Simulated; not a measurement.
# Cl6Ga, r2SCAN: a self-consistent calculation at fixed positions

Program: an electronic-structure code (development build), plane waves with its own PAW datasets. The system is an isolated atom, molecule or cluster in a periodic box.

## Input

Lengths are in Å, energies in eV and positions fractional. Keys for the starting density, mixing and convergence are left out.

```yaml
crystal:
  lattice:
    - [16.293515, 0.0, 0.0]
    - [0.0, 13.7798, 0.0]
    - [0.0, 0.0, 16.583483]
  atoms:
    - { symbol: Cl, position: [0.637664809, 0.386611543, 0.595078655] }
    - { symbol: Cl, position: [0.464496856, 0.444005867, 0.678750865] }
    - { symbol: Cl, position: [0.527495232, 0.570202204, 0.321249135] }
    - { symbol: Cl, position: [0.673033754, 0.452615567, 0.423268892] }
    - { symbol: Ga, position: [0.498741731, 0.499815916, 0.500899814] }
    - { symbol: Cl, position: [0.361729828, 0.613388457, 0.395908293] }
    - { symbol: Cl, position: [0.326966246, 0.544461083, 0.585256244] }
kpoints:
  mp_grid: { grid: [1, 1, 1], shift: [0.0, 0.0, 0.0] }
magnetization:
  spin_polarized: false
scf:
  occupations: { method: fermi_dirac, width: 0.0265 }
  lower_state_search: "off"
hamiltonian:
  pseudopotentials: { kind: paw }
  xc: r2scan
basis:
  ecutwfc: 500
```

## Result

- Free energy: -10286.4133 eV per cell, -1469.4876 eV per atom (its zero depends on the PAW datasets)
- Energy extrapolated to zero smearing: -10286.3574 eV per cell
- Valence electrons: 55
- k-points at the start of the run: 1
- Spin: not polarised

Electrons near each atom are the smooth valence density's integral over a sphere (radii in Å: Cl 1.28, Ga 1.40). The spheres may overlap, only waves up to 11 Å⁻¹ are summed, and the values aren't ionic charges.

| Atom | Electrons |
|---|---|
| Cl 1 | 5.89 |
| Cl 2 | 5.89 |
| Cl 3 | 5.88 |
| Cl 4 | 5.89 |
| Ga 5 | 11.28 |
| Cl 6 | 5.88 |
| Cl 7 | 5.89 |

Long-wave Fourier components of the smooth valence density, as its integral over the cell times exp(-iG·r), in electrons:

| h k l | d, Å | Re | Im |
|---|---|---|---|
| 0 0 1 | 16.584 | -41.6 | 0.08 |
| 1 0 0 | 16.294 | -41.2 | -0.47 |
| 0 1 0 | 13.780 | -48.3 | 0.43 |
| 1 0 1 | 11.622 | 32.6 | -0.05 |
| 1 0 -1 | 11.622 | 28.3 | -0.14 |
| 0 1 1 | 10.598 | 44.6 | -0.28 |
| 0 1 -1 | 10.598 | 28.9 | 0.46 |
| 1 1 0 | 10.521 | 45.5 | 0.00 |
| 1 -1 0 | 10.521 | 27.6 | 1.00 |
| 1 1 1 | 8.884 | -44.8 | 0.12 |
| 1 1 -1 | 8.884 | -25.0 | 0.00 |
| 1 -1 1 | 8.884 | -15.9 | 0.32 |
| 1 -1 -1 | 8.884 | -23.3 | -0.43 |
| 0 0 2 | 8.292 | 14.6 | -0.28 |

This state isn't known to be the ground state.
